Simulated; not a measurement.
# InF3, r2SCAN: a self-consistent calculation at fixed positions

Program: an electronic-structure code (development build), plane waves with its own PAW datasets. The cell is a known structure type with other elements put in, at an estimated volume. It was generated, and needn't be a real material.

## Input

Lengths are in Å, energies in eV and positions fractional. Keys for the starting density, mixing and convergence are left out.

```yaml
crystal:
  lattice:
    - [4.177697, 0.0, 0.0]
    - [0.0, 4.177697, 0.0]
    - [0.0, 0.0, 4.177697]
  atoms:
    - { symbol: In, position: [0.0, 0.0, 0.0] }
    - { symbol: F, position: [0.5, 0.0, 0.0] }
    - { symbol: F, position: [0.0, 0.5, 0.0] }
    - { symbol: F, position: [0.0, 0.0, 0.5] }
kpoints:
  mp_grid: { grid: [4, 4, 4], shift: [0.5, 0.5, 0.5] }
magnetization:
  spin_polarized: false
scf:
  occupations: { method: fermi_dirac }
  lower_state_search: "off"
hamiltonian:
  pseudopotentials: { kind: paw }
  xc: r2scan
basis:
  ecutwfc: 500
```

## Result

- Free energy: -8043.5115 eV per cell, -2010.8779 eV per atom (its zero depends on the PAW datasets)
- Energy extrapolated to zero smearing: -8043.5115 eV per cell
- Valence electrons: 34
- k-points at the start of the run: 4
- Spin: not polarised

Electrons near each atom are the smooth valence density's integral over a sphere (radii in Å: In 1.40, F 0.96). The spheres may overlap, only waves up to 11 Å⁻¹ are summed, and the values aren't ionic charges.

| Atom | Electrons |
|---|---|
| In 1 | 11.49 |
| F 2 | 6.76 |
| F 3 | 6.76 |
| F 4 | 6.76 |

Long-wave Fourier components of the smooth valence density, as the integral over the cell of the density times exp(-iG·r), in electrons:

| h k l | d, Å | Re | Im |
|---|---|---|---|
| 0 0 1 | 4.178 | 15.4 | 0.00 |
| 0 1 0 | 4.178 | 15.4 | 0.00 |
| 1 0 0 | 4.178 | 15.4 | 0.00 |
| 0 1 1 | 2.954 | 1.87 | 0.00 |
| 0 1 -1 | 2.954 | 1.87 | 0.00 |
| 1 0 1 | 2.954 | 1.87 | 0.00 |
| 1 0 -1 | 2.954 | 1.87 | 0.00 |
| 1 1 0 | 2.954 | 1.87 | 0.00 |
| 1 -1 0 | 2.954 | 1.87 | 0.00 |
| 1 1 1 | 2.412 | -8.18 | 0.00 |
| 1 1 -1 | 2.412 | -8.18 | 0.00 |
| 1 -1 1 | 2.412 | -8.18 | 0.00 |
| 1 -1 -1 | 2.412 | -8.18 | 0.00 |
| 0 0 2 | 2.089 | 17.9 | 0.00 |

This state isn't known to be the ground state.
